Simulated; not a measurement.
# InSmAg2, PBE: a self-consistent calculation at fixed positions

Program: an electronic-structure code (development build), plane waves with its own PAW datasets. The cell is strained, with displaced atoms. It was generated, and needn't be a real material.

## Input

Lengths are in Å, energies in eV and positions fractional. Keys for the starting density, mixing and convergence are left out.

```yaml
crystal:
  lattice:
    - [0.000483, 3.524787, 3.5379]
    - [3.576794, -0.027109, 3.565492]
    - [3.499346, 3.474931, 0.05034]
  atoms:
    - { symbol: In, position: [0.015903, 0.959223, 0.031227] }
    - { symbol: Sm, position: [0.545691, 0.505936, 0.462659], spin: 5.0 }
    - { symbol: Ag, position: [0.246325, 0.251193, 0.300805] }
    - { symbol: Ag, position: [0.755465, 0.743482, 0.757767] }
kpoints:
  mp_grid: { grid: [5, 5, 5], shift: [0.5, 0.5, 0.0] }
magnetization:
  spin_polarized: true
scf:
  occupations: { method: fermi_dirac, width: 0.0524 }
hamiltonian:
  pseudopotentials: { kind: paw }
  xc: pbe
basis:
  ecutwfc: 420
```

## Result

- Free energy: -29024.3103 eV per cell, -7256.0776 eV per atom (its zero depends on the PAW datasets)
- Energy extrapolated to zero smearing: -29024.2583 eV per cell
- Valence electrons: 67
- k-points at the start of the run: 63
- Spin: collinear
- Total spin moment of the cell: about 5.8 μB

Electrons near each atom are the smooth valence density's integral over a sphere (radii in Å: In 1.40, Sm 1.40, Ag 1.40). The spheres may overlap, only waves up to 11 Å⁻¹ are summed, and the values aren't ionic charges. The spin moments are the program's own, from other spheres that don't overlap.

| Atom | Electrons | Spin moment, μB |
|---|---|---|
| In 1 | 11.48 | 0.00 |
| Sm 2 | 13.82 | 5.50 |
| Ag 3 | 18.12 | 0.01 |
| Ag 4 | 18.12 | 0.01 |

Long-wave Fourier components of the smooth valence density, as its integral over the cell times exp(-iG·r), in electrons:

| h k l | d, Å | Re | Im |
|---|---|---|---|
| 0 1 0 | 4.122 | -2.71 | 2.82 |
| 1 1 1 | 4.080 | 2.26 | -0.06 |
| 1 0 0 | 4.079 | -0.38 | 2.21 |
| 0 0 1 | 4.003 | -5.45 | -3.65 |
| 0 1 1 | 3.537 | -8.88 | 7.12 |
| 1 1 0 | 3.526 | -10.1 | -2.18 |
| 1 0 1 | 3.513 | -9.15 | 2.22 |
| 1 2 1 | 2.525 | 34.6 | -2.92 |
| 1 -1 0 | 2.520 | 34.7 | -4.46 |
| 2 1 1 | 2.497 | 33.9 | -7.30 |
| 0 1 -1 | 2.480 | 33.3 | 5.06 |
| 1 0 -1 | 2.470 | 33.0 | 0.84 |
| 1 1 2 | 2.465 | 32.2 | -7.62 |
| 0 2 1 | 2.155 | 2.51 | 0.17 |

This state isn't known to be the ground state. An open f shell has many self-consistent states, and a run often ends in a higher one.
